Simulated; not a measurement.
# AlIn3, r2SCAN: a self-consistent calculation at fixed positions

Program: an electronic-structure code (development build), plane waves with its own PAW datasets. The cell is a known structure type with other elements put in, then strained and with its atoms displaced. It was generated, and needn't be a real material.

## Input

Lengths are in Å, energies in eV and positions fractional. Keys for the starting density, mixing and convergence are left out.

```yaml
crystal:
  lattice:
    - [-0.007306, 4.9846, 0.065582]
    - [5.027177, -0.007306, -0.031272]
    - [2.540233, 2.425107, -4.822481]
  atoms:
    - { symbol: Al, position: [0.992023, 0.044498, 0.002888] }
    - { symbol: In, position: [0.50396, 0.526424, 0.956453] }
    - { symbol: In, position: [0.215334, 0.77427, 0.472616] }
    - { symbol: In, position: [0.752119, 0.319171, 0.529691] }
kpoints:
  mp_grid: { grid: [4, 4, 4], shift: [0.5, 0.5, 0.0] }
magnetization:
  spin_polarized: false
scf:
  occupations: { method: fermi_dirac }
  lower_state_search: "off"
hamiltonian:
  pseudopotentials: { kind: paw }
  xc: r2scan
basis:
  ecutwfc: 500
```

## Result

- Free energy: -17374.5257 eV per cell, -4343.6314 eV per atom (its zero depends on the PAW datasets)
- Energy extrapolated to zero smearing: -17374.4929 eV per cell
- Valence electrons: 42
- k-points at the start of the run: 32
- Spin: not polarised

Electrons near each atom are the smooth valence density's integral over a sphere (radii in Å: Al 1.40, In 1.40). The spheres may overlap, only waves up to 11 Å⁻¹ are summed, and the values aren't ionic charges.

| Atom | Electrons |
|---|---|
| Al 1 | 1.61 |
| In 2 | 11.30 |
| In 3 | 11.31 |
| In 4 | 11.32 |

Long-wave Fourier components of the smooth valence density, as its integral over the cell times exp(-iG·r), in electrons:

| h k l | d, Å | Re | Im |
|---|---|---|---|
| 0 0 1 | 4.838 | -8.74 | 2.87 |
| 0 1 1 | 4.484 | -2.57 | -3.30 |
| 1 0 0 | 4.478 | -6.24 | 0.54 |
| 0 1 0 | 4.438 | -11.0 | 2.05 |
| 1 0 1 | 4.384 | -13.8 | -2.91 |
| 1 -1 0 | 3.544 | -6.59 | -5.15 |
| 1 1 1 | 3.534 | -5.93 | 3.58 |
| 1 -1 -1 | 2.897 | 20.7 | 4.77 |
| 1 1 0 | 2.867 | 21.1 | -4.10 |
| 1 1 2 | 2.841 | 18.4 | 0.03 |
| 1 -1 1 | 2.822 | 19.8 | 8.29 |
| 1 0 -1 | 2.741 | -5.49 | 2.16 |
| 0 1 2 | 2.730 | -12.5 | -0.62 |
| 0 1 -1 | 2.699 | -6.50 | 3.01 |

This state isn't known to be the ground state.
